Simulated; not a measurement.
# BaPtIn3, r2SCAN0: a self-consistent calculation at fixed positions

Program: an electronic-structure code (development build), plane waves with its own PAW datasets. The cell is a known structure type with other elements put in, then strained and with its atoms displaced. It was generated, and needn't be a real material.

## Input

Lengths are in Å, energies in eV and positions fractional. Keys for the starting density, mixing and convergence are left out.

```yaml
crystal:
  lattice:
    - [-0.02952, 4.792484, -0.009677]
    - [5.018324, -0.02952, 0.034797]
    - [2.455384, 2.392332, -5.405083]
  atoms:
    - { symbol: Ba, position: [0.945824, 0.937868, 0.019655] }
    - { symbol: Pt, position: [0.598161, 0.642215, 0.72052] }
    - { symbol: In, position: [0.401987, 0.398662, 0.18294] }
    - { symbol: In, position: [0.775925, 0.306967, 0.462818] }
    - { symbol: In, position: [0.233689, 0.715763, 0.500951] }
kpoints:
  mp_grid: { grid: [3, 3, 2], shift: [0, 0, 0] }
magnetization:
  spin_polarized: false
scf:
  occupations: { method: gaussian, width: 0.0197 }
hamiltonian:
  pseudopotentials: { kind: paw }
  xc: r2scan0
basis:
  ecutwfc: 500
```

## Result

The hybrid ran on the mesh above. Its free energy and density were then corrected to a 4×4×4 mesh, by adding the change that an r2SCAN run showed between the two meshes.

- Free energy: -35335.4932 eV per cell, -7067.0986 eV per atom (its zero depends on the PAW datasets)
- Valence electrons: 67
- k-points at the start of the run: 10
- Spin: not polarised

Electrons near each atom are the smooth valence density's integral over a sphere (radii in Å: Ba 1.40, Pt 1.40, In 1.40). The spheres may overlap, only waves up to 11 Å⁻¹ are summed, and the values aren't ionic charges.

| Atom | Electrons |
|---|---|
| Ba 1 | 7.39 |
| Pt 2 | 17.12 |
| In 3 | 11.68 |
| In 4 | 11.53 |
| In 5 | 11.56 |

Long-wave Fourier components of the smooth valence density, as its integral over the cell times exp(-iG·r), in electrons:

| h k l | d, Å | Re | Im |
|---|---|---|---|
| 0 0 1 | 5.417 | -12.8 | 2.05 |
| 0 1 0 | 4.578 | -17.3 | 8.03 |
| 0 1 1 | 4.529 | -9.12 | -4.38 |
| 1 0 1 | 4.389 | -9.08 | -6.71 |
| 1 0 0 | 4.376 | -11.7 | 4.37 |
| 1 -1 0 | 3.486 | 7.84 | 2.28 |
| 1 1 1 | 3.445 | 7.59 | 6.07 |
| 0 1 -1 | 2.951 | 19.7 | -1.71 |
| 1 -1 1 | 2.949 | 15.5 | 4.39 |
| 1 1 0 | 2.916 | 18.7 | -2.87 |
| 1 -1 -1 | 2.915 | 21.9 | -4.74 |
| 0 1 2 | 2.912 | 12.4 | 2.39 |
| 1 1 2 | 2.898 | 16.3 | 6.50 |
| 1 0 2 | 2.890 | 12.7 | 4.71 |

This state isn't known to be the ground state.
